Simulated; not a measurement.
# CeHg, PBEsol: a self-consistent calculation at fixed positions

Program: an electronic-structure code (development build), plane waves with its own PAW datasets. The cell matches entry 1525026 of the Crystallography Open Database, at 0.971 times its volume per atom.

## Input

Lengths are in Å, energies in eV and positions fractional. Keys for the starting density, mixing and convergence are left out.

```yaml
crystal:
  lattice:
    - [3.77021498, 0.0, 0.0]
    - [0.0, 3.77021498, 0.0]
    - [0.0, 0.0, 3.77021498]
  atoms:
    - { symbol: Ce, position: [0.0, 0.0, 0.0] }
    - { symbol: Hg, position: [0.5, 0.5, 0.5] }
kpoints:
  mp_grid: { grid: [5, 5, 5], shift: [0.0, 0.0, 0.0] }
magnetization:
  spin_polarized: false
scf:
  occupations: { method: fermi_dirac }
hamiltonian:
  pseudopotentials: { kind: paw }
  xc: pbesol
basis:
  ecutwfc: 420
```

## Result

- Free energy: -20153.5021 eV per cell, -10076.7510 eV per atom (its zero depends on the PAW datasets)
- Energy extrapolated to zero smearing: -20153.3616 eV per cell
- Valence electrons: 32
- k-points at the start of the run: 10
- Spin: not polarised

Electrons near each atom are the smooth valence density's integral over a sphere (radii in Å: Ce 1.40, Hg 1.40). The spheres may overlap, only waves up to 11 Å⁻¹ are summed, and the values aren't ionic charges.

| Atom | Electrons |
|---|---|
| Ce 1 | 9.32 |
| Hg 2 | 18.69 |

Long-wave Fourier components of the smooth valence density, as its integral over the cell times exp(-iG·r), in electrons:

| h k l | d, Å | Re | Im |
|---|---|---|---|
| 0 0 1 | 3.770 | -8.41 | 0.00 |
| 0 1 0 | 3.770 | -8.41 | 0.00 |
| 1 0 0 | 3.770 | -8.41 | 0.00 |
| 0 1 1 | 2.666 | 14.8 | 0.00 |
| 0 1 -1 | 2.666 | 14.8 | 0.00 |
| 1 0 1 | 2.666 | 14.8 | 0.00 |
| 1 0 -1 | 2.666 | 14.8 | 0.00 |
| 1 1 0 | 2.666 | 14.8 | 0.00 |
| 1 -1 0 | 2.666 | 14.8 | 0.00 |
| 1 1 1 | 2.177 | -6.49 | 0.00 |
| 1 1 -1 | 2.177 | -6.49 | 0.00 |
| 1 -1 1 | 2.177 | -6.49 | 0.00 |
| 1 -1 -1 | 2.177 | -6.49 | 0.00 |
| 0 0 2 | 1.885 | 8.12 | 0.00 |

This state isn't known to be the ground state.
